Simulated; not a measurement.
# Nd6Ga2N2, PBE: a self-consistent calculation at fixed positions

Program: an electronic-structure code (development build), plane waves with its own PAW datasets. The cell matches entry 1523788 of the Crystallography Open Database, at 0.995 times its volume per atom.

## Input

Lengths are in Å, energies in eV and positions fractional. Keys for the starting density, mixing and convergence are left out.

```yaml
crystal:
  lattice:
    - [10.10875075, 0.0, 0.0]
    - [0.0, 5.05437538, 0.0]
    - [0.0, 0.0, 5.05437538]
  atoms:
    - { symbol: Nd, position: [0.0, 0.5, 0.5], spin: 3.0 }
    - { symbol: Nd, position: [0.5, 0.5, 0.5], spin: 3.0 }
    - { symbol: Nd, position: [0.25, 0.0, 0.5], spin: 3.0 }
    - { symbol: Nd, position: [0.75, 0.0, 0.5], spin: 3.0 }
    - { symbol: Nd, position: [0.25, 0.5, 0.0], spin: 3.0 }
    - { symbol: Nd, position: [0.75, 0.5, 0.0], spin: 3.0 }
    - { symbol: Ga, position: [0.25, 0.5, 0.5] }
    - { symbol: Ga, position: [0.75, 0.5, 0.5] }
    - { symbol: "N", position: [0.0, 0.0, 0.0] }
    - { symbol: "N", position: [0.5, 0.0, 0.0] }
kpoints:
  mp_grid: { grid: [2, 4, 4], shift: [0.5, 0.5, 0.5] }
magnetization:
  spin_polarized: true
scf:
  occupations: { method: fermi_dirac }
hamiltonian:
  pseudopotentials: { kind: paw }
  xc: pbe
basis:
  ecutwfc: 420
```

## Result

- Free energy: -52307.8819 eV per cell, -5230.7882 eV per atom (its zero depends on the PAW datasets)
- Energy extrapolated to zero smearing: -52307.4511 eV per cell
- Valence electrons: 120
- k-points at the start of the run: 16 (the crystal's symmetry wasn't imposed)
- Spin: collinear
- Total spin moment of the cell: about 22.0 μB

Electrons near each atom are the smooth valence density's integral over a sphere (radii in Å: Nd 1.40, Ga 1.40, N 1.02). The spheres may overlap, only waves up to 11 Å⁻¹ are summed, and the values aren't ionic charges. The spin moments are the program's own, from other spheres that don't overlap.

| Atom | Electrons | Spin moment, μB |
|---|---|---|
| Nd 1 | 11.80 | 3.28 |
| Nd 2 | 11.80 | 3.28 |
| Nd 3 | 11.79 | 3.25 |
| Nd 4 | 11.79 | 3.25 |
| Nd 5 | 11.79 | 3.25 |
| Nd 6 | 11.79 | 3.25 |
| Ga 7 | 13.21 | 0.05 |
| Ga 8 | 13.21 | 0.05 |
| N 9 | 4.25 | -0.39 |
| N 10 | 4.25 | -0.39 |

Long-wave Fourier components of the smooth valence density, as its integral over the cell times exp(-iG·r), in electrons:

| h k l | d, Å | Re | Im |
|---|---|---|---|
| 0 0 1 | 5.054 | -34.6 | 0.00 |
| 0 1 0 | 5.054 | -34.6 | 0.00 |
| 2 0 0 | 5.054 | -34.6 | 0.00 |
| 0 1 1 | 3.574 | 12.3 | 0.00 |
| 0 1 -1 | 3.574 | 12.3 | 0.00 |
| 2 0 1 | 3.574 | 12.2 | 0.00 |
| 2 0 -1 | 3.574 | 12.3 | 0.00 |
| 2 1 0 | 3.574 | 12.3 | 0.00 |
| 2 -1 0 | 3.574 | 12.3 | 0.00 |
| 2 1 1 | 2.918 | 27.0 | 0.00 |
| 2 1 -1 | 2.918 | 26.9 | 0.00 |
| 2 -1 1 | 2.918 | 27.0 | 0.00 |
| 2 -1 -1 | 2.918 | 27.0 | 0.00 |
| 0 0 2 | 2.527 | 52.7 | 0.00 |

This state isn't known to be the ground state. An open f shell has many self-consistent states, and a run often ends in a higher one.
